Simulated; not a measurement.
# O3Pd3Tl3, r2SCAN: a self-consistent calculation at fixed positions

Program: an electronic-structure code (development build), plane waves with its own PAW datasets. The cell is a known structure type with other elements put in, then strained and with its atoms displaced. It was generated, and needn't be a real material.

## Input

Lengths are in Å, energies in eV and positions fractional. Keys for the starting density, mixing and convergence are left out.

```yaml
crystal:
  lattice:
    - [6.923591, 0.057635, -0.006352]
    - [-3.411882, 5.809037, 0.012672]
    - [-0.003249, 0.005608, 3.492245]
  atoms:
    - { symbol: O, position: [0.572459, 0.994278, 0.499022] }
    - { symbol: O, position: [0.400747, 0.390567, 0.510229] }
    - { symbol: O, position: [0.00375, 0.584856, 0.537461] }
    - { symbol: Pd, position: [0.052546, 0.02693, 0.470341] }
    - { symbol: Tl, position: [0.229718, 0.981626, 0.988308] }
    - { symbol: Tl, position: [0.75312, 0.759561, 0.018302] }
    - { symbol: Tl, position: [0.033729, 0.273262, 0.001935] }
    - { symbol: Pd, position: [0.332542, 0.662346, 0.065203] }
    - { symbol: Pd, position: [0.669626, 0.310804, 0.018263] }
kpoints:
  mp_grid: { grid: [3, 3, 5], shift: [0.5, 0.0, 0.5] }
magnetization:
  spin_polarized: false
scf:
  occupations: { method: methfessel_paxton, width: 0.1265 }
  lower_state_search: "off"
hamiltonian:
  pseudopotentials: { kind: paw }
  xc: r2scan
basis:
  ecutwfc: 500
```

## Result

- Free energy: -57024.5426 eV per cell, -6336.0603 eV per atom (its zero depends on the PAW datasets)
- Energy extrapolated to zero smearing: -57024.5414 eV per cell
- Valence electrons: 111
- k-points at the start of the run: 23
- Spin: not polarised

Electrons near each atom are the smooth valence density's integral over a sphere (radii in Å: O 0.95, Pd 1.40, Tl 1.40). The spheres may overlap, only waves up to 11 Å⁻¹ are summed, and the values aren't ionic charges.

| Atom | Electrons |
|---|---|
| O 1 | 5.38 |
| O 2 | 5.40 |
| O 3 | 5.38 |
| Pd 4 | 18.28 |
| Tl 5 | 11.89 |
| Tl 6 | 11.39 |
| Tl 7 | 11.65 |
| Pd 8 | 17.23 |
| Pd 9 | 17.00 |

Long-wave Fourier components of the smooth valence density, as its integral over the cell times exp(-iG·r), in electrons:

| h k l | d, Å | Re | Im |
|---|---|---|---|
| 1 0 0 | 5.999 | 7.56 | -8.19 |
| 1 -1 0 | 5.911 | 5.27 | -0.97 |
| 0 1 0 | 5.837 | 7.53 | -3.06 |
| 0 0 1 | 3.492 | 21.3 | -8.06 |
| 2 -1 0 | 3.461 | 25.5 | -3.03 |
| 1 1 0 | 3.417 | 20.9 | -9.21 |
| 1 -2 0 | 3.368 | 24.5 | -10.4 |
| 1 0 1 | 3.018 | -12.8 | 5.52 |
| 1 0 -1 | 3.018 | -8.65 | 2.24 |
| 1 -1 -1 | 3.011 | -17.0 | 3.35 |
| 1 -1 1 | 3.002 | -9.27 | 2.36 |
| 0 1 1 | 3.001 | -9.65 | 1.63 |
| 2 0 0 | 3.000 | -1.53 | -10.8 |
| 0 1 -1 | 2.993 | -14.9 | 1.46 |

This state isn't known to be the ground state.
